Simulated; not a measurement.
# Au6Ge2Sr2, PBE: a self-consistent calculation at fixed positions

Program: an electronic-structure code (development build), plane waves with its own PAW datasets. The cell matches entry 4117645 of the Crystallography Open Database, at 0.976 times its volume per atom.

## Input

Lengths are in Å, energies in eV and positions fractional. Keys for the starting density, mixing and convergence are left out.

```yaml
crystal:
  lattice:
    - [6.222782, 0.0, 0.0]
    - [0.0, 6.222782, 0.0]
    - [0.0, 0.0, 5.44946]
  atoms:
    - { symbol: Au, position: [0.0, 0.5, 0.5] }
    - { symbol: Au, position: [0.0, 0.0, 0.5] }
    - { symbol: Au, position: [0.5, 0.0, 0.5] }
    - { symbol: Au, position: [0.5, 0.5, 0.5] }
    - { symbol: Au, position: [0.25, 0.25, 0.82128] }
    - { symbol: Au, position: [0.75, 0.75, 0.17872] }
    - { symbol: Ge, position: [0.25, 0.25, 0.2683] }
    - { symbol: Ge, position: [0.75, 0.75, 0.7317] }
    - { symbol: Sr, position: [0.25, 0.75, 0.0] }
    - { symbol: Sr, position: [0.75, 0.25, 0.0] }
kpoints:
  mp_grid: { grid: [3, 3, 4], shift: [0.5, 0.5, 0.5] }
magnetization:
  spin_polarized: false
scf:
  occupations: { method: fermi_dirac }
  lower_state_search: "off"
hamiltonian:
  pseudopotentials: { kind: paw }
  xc: pbe
basis:
  ecutwfc: 420
```

## Result

- Free energy: -94579.2856 eV per cell, -9457.9286 eV per atom (its zero depends on the PAW datasets)
- Energy extrapolated to zero smearing: -94579.2017 eV per cell
- Valence electrons: 162
- k-points at the start of the run: 6
- Spin: not polarised

Electrons near each atom are the smooth valence density's integral over a sphere (radii in Å: Au 1.40, Ge 1.40, Sr 1.40). The spheres may overlap, only waves up to 11 Å⁻¹ are summed, and the values aren't ionic charges.

| Atom | Electrons |
|---|---|
| Au 1 | 17.95 |
| Au 2 | 17.95 |
| Au 3 | 17.95 |
| Au 4 | 17.95 |
| Au 5 | 18.00 |
| Au 6 | 18.00 |
| Ge 7 | 13.31 |
| Ge 8 | 13.31 |
| Sr 9 | 8.01 |
| Sr 10 | 8.01 |

Long-wave Fourier components of the smooth valence density, as its integral over the cell times exp(-iG·r), in electrons:

| h k l | d, Å | Re | Im |
|---|---|---|---|
| 0 0 1 | 5.449 | -38.6 | 0.00 |
| 1 1 0 | 4.400 | -39.9 | 0.00 |
| 1 -1 0 | 4.400 | 39.9 | 0.00 |
| 0 1 1 | 4.100 | 3.84 | 0.00 |
| 0 1 -1 | 4.100 | -3.84 | 0.00 |
| 1 0 1 | 4.100 | 3.84 | 0.00 |
| 1 0 -1 | 4.100 | -3.84 | 0.00 |
| 1 1 1 | 3.424 | 1.59 | 0.00 |
| 1 1 -1 | 3.424 | 1.59 | 0.00 |
| 1 -1 1 | 3.424 | -1.59 | 0.00 |
| 1 -1 -1 | 3.424 | -1.59 | 0.00 |
| 0 2 0 | 3.111 | -5.01 | 0.00 |
| 2 0 0 | 3.111 | -5.01 | 0.00 |
| 0 0 2 | 2.725 | 19.8 | 0.00 |

This state isn't known to be the ground state.
